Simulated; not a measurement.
# Re2O12Mg2Sr4, revPBE: a self-consistent calculation at fixed positions

Program: an electronic-structure code (development build), plane waves with its own PAW datasets. The cell is strained, with displaced atoms. It was generated, and needn't be a real material.

## Input

Lengths are in Å, energies in eV and positions fractional. Keys for the starting density, mixing and convergence are left out.

```yaml
crystal:
  lattice:
    - [-2.822552, 2.837976, 4.026327]
    - [5.655055, -0.004417, 0.010102]
    - [2.813718, 8.505338, -4.026499]
  atoms:
    - { symbol: Re, position: [0.987139, 0.977395, 0.02274] }
    - { symbol: Re, position: [0.510446, 0.020602, 0.50189] }
    - { symbol: O, position: [0.151404, 0.24174, 0.121737] }
    - { symbol: O, position: [0.581889, 0.20788, 0.63998] }
    - { symbol: O, position: [0.125881, 0.754457, 0.108002] }
    - { symbol: O, position: [0.670061, 0.819051, 0.599204] }
    - { symbol: O, position: [0.387087, 0.755243, 0.373695] }
    - { symbol: O, position: [0.886527, 0.777694, 0.882818] }
    - { symbol: O, position: [0.358702, 0.220352, 0.377282] }
    - { symbol: O, position: [0.879513, 0.252053, 0.886726] }
    - { symbol: Mg, position: [0.283281, 0.516713, 0.238893] }
    - { symbol: Mg, position: [0.76542, 0.495116, 0.741063] }
    - { symbol: O, position: [0.388307, 0.263718, 0.886652] }
    - { symbol: O, position: [0.856693, 0.230058, 0.370274] }
    - { symbol: O, position: [0.14436, 0.770662, 0.611024] }
    - { symbol: O, position: [0.657963, 0.811021, 0.103889] }
    - { symbol: Sr, position: [0.136718, 0.288413, 0.609699] }
    - { symbol: Sr, position: [0.669152, 0.305886, 0.117762] }
    - { symbol: Sr, position: [0.362824, 0.731693, 0.885977] }
    - { symbol: Sr, position: [0.889516, 0.765164, 0.361842] }
kpoints:
  mp_grid: { grid: [4, 4, 2], shift: [0.5, 0.5, 0.0] }
magnetization:
  spin_polarized: false
scf:
  occupations: { method: fermi_dirac }
  lower_state_search: "off"
hamiltonian:
  pseudopotentials: { kind: paw }
  xc: revpbe
basis:
  ecutwfc: 420
```

## Result

- Free energy: -46642.6771 eV per cell, -2332.1339 eV per atom (its zero depends on the PAW datasets)
- Energy extrapolated to zero smearing: -46642.5218 eV per cell
- Valence electrons: 162
- k-points at the start of the run: 16
- Spin: not polarised

Electrons near each atom are the smooth valence density's integral over a sphere (radii in Å: Re 1.40, O 0.95, Mg 1.40, Sr 1.40). The spheres may overlap, only waves up to 11 Å⁻¹ are summed, and the values aren't ionic charges.

| Atom | Electrons |
|---|---|
| Re 1 | 15.21 |
| Re 2 | 14.69 |
| O 3 | 5.80 |
| O 4 | 5.77 |
| O 5 | 5.83 |
| O 6 | 5.76 |
| O 7 | 5.69 |
| O 8 | 5.70 |
| O 9 | 5.75 |
| O 10 | 5.69 |
| Mg 11 | 9.63 |
| Mg 12 | 9.56 |
| O 13 | 5.64 |
| O 14 | 5.72 |
| O 15 | 5.75 |
| O 16 | 5.95 |
| Sr 17 | 8.00 |
| Sr 18 | 8.06 |
| Sr 19 | 8.02 |
| Sr 20 | 8.02 |

Long-wave Fourier components of the smooth valence density, as its integral over the cell times exp(-iG·r), in electrons:

| h k l | d, Å | Re | Im |
|---|---|---|---|
| 0 0 1 | 9.278 | 2.01 | -3.51 |
| 1 0 0 | 4.857 | 0.81 | 1.37 |
| 0 1 1 | 4.830 | -2.03 | 1.34 |
| 1 -1 0 | 4.827 | -0.75 | -0.35 |
| 0 0 2 | 4.639 | 13.3 | -4.37 |
| 1 0 1 | 4.639 | 8.70 | 0.02 |
| 0 1 0 | 4.638 | 10.4 | 0.41 |
| 1 -1 -1 | 4.622 | 7.96 | 4.34 |
| 1 0 -1 | 4.031 | 31.8 | 2.34 |
| 1 -1 1 | 4.008 | 32.4 | -5.52 |
| 0 1 2 | 4.002 | 31.9 | 0.33 |
| 0 1 -1 | 3.692 | -5.67 | 3.84 |
| 1 0 2 | 3.681 | 0.96 | -3.00 |
| 1 -1 -2 | 3.678 | 1.26 | 2.70 |

This state isn't known to be the ground state.
